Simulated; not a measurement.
# Y2O2Cl2, a composed functional: a self-consistent calculation at fixed positions

Program: an electronic-structure code (development build), plane waves with its own PAW datasets. The cell is strained, with displaced atoms. It was generated, and needn't be a real material.

## Input

Lengths are in Å, energies in eV and positions fractional. Keys for the starting density, mixing and convergence are left out.

```yaml
crystal:
  lattice:
    - [3.931419, -0.007294, -0.023113]
    - [-0.007294, 3.895513, 0.030098]
    - [-0.039067, 0.050873, 6.643266]
  atoms:
    - { symbol: "Y", position: [0.044556, 0.46772, 0.191754] }
    - { symbol: "Y", position: [0.490151, 0.037623, 0.807958] }
    - { symbol: O, position: [0.987392, 0.983845, 0.998885] }
    - { symbol: O, position: [0.480038, 0.539006, 0.991251] }
    - { symbol: Cl, position: [0.966392, 0.500592, 0.634623] }
    - { symbol: Cl, position: [0.526997, 0.017604, 0.370931] }
kpoints:
  mp_grid: { grid: [3, 3, 2], shift: [0, 0, 0] }
magnetization:
  spin_polarized: false
scf:
  occupations: { method: fermi_dirac }
hamiltonian:
  pseudopotentials: { kind: paw }
  xc:
    exchange: hjs_pbesol
    correlation: pbesol
    exx: { coeff: 0.242, omega: 0.167 }
basis:
  ecutwfc: 420
```

## Result

The hybrid ran on the mesh above. Its free energy and density were then corrected to a 5×5×3 mesh, by adding the change that a PBEsol run showed between the two meshes.

- Free energy: -10896.0795 eV per cell, -1816.0132 eV per atom (its zero depends on the PAW datasets)
- Valence electrons: 48
- k-points at the start of the run: 10
- Spin: not polarised

Electrons near each atom are the smooth valence density's integral over a sphere (radii in Å: Y 1.40, O 0.95, Cl 1.28). The spheres may overlap, only waves up to 11 Å⁻¹ are summed, and the values aren't ionic charges.

| Atom | Electrons |
|---|---|
| Y 1 | 8.81 |
| Y 2 | 8.82 |
| O 3 | 5.70 |
| O 4 | 5.72 |
| Cl 5 | 6.29 |
| Cl 6 | 6.29 |

Long-wave Fourier components of the smooth valence density, as the integral over the cell of the density times exp(-iG·r), in electrons:

| h k l | d, Å | Re | Im |
|---|---|---|---|
| 0 0 1 | 6.642 | 9.88 | 0.53 |
| 1 0 0 | 3.931 | -0.25 | -0.73 |
| 0 1 0 | 3.895 | 0.05 | -1.66 |
| 1 0 -1 | 3.401 | 1.39 | 3.09 |
| 0 1 1 | 3.383 | -0.20 | 5.57 |
| 1 0 1 | 3.366 | -1.21 | -7.07 |
| 0 1 -1 | 3.338 | 0.25 | -3.35 |
| 0 0 2 | 3.321 | 0.54 | 0.61 |
| 1 -1 0 | 2.772 | -6.58 | 1.81 |
| 1 1 0 | 2.762 | -6.87 | 1.67 |
| 1 -1 -1 | 2.576 | 5.20 | 2.02 |
| 1 1 1 | 2.553 | 9.11 | 0.69 |
| 1 0 -2 | 2.552 | 0.44 | 12.0 |
| 1 1 -1 | 2.548 | 7.96 | 0.29 |

This state isn't known to be the ground state.
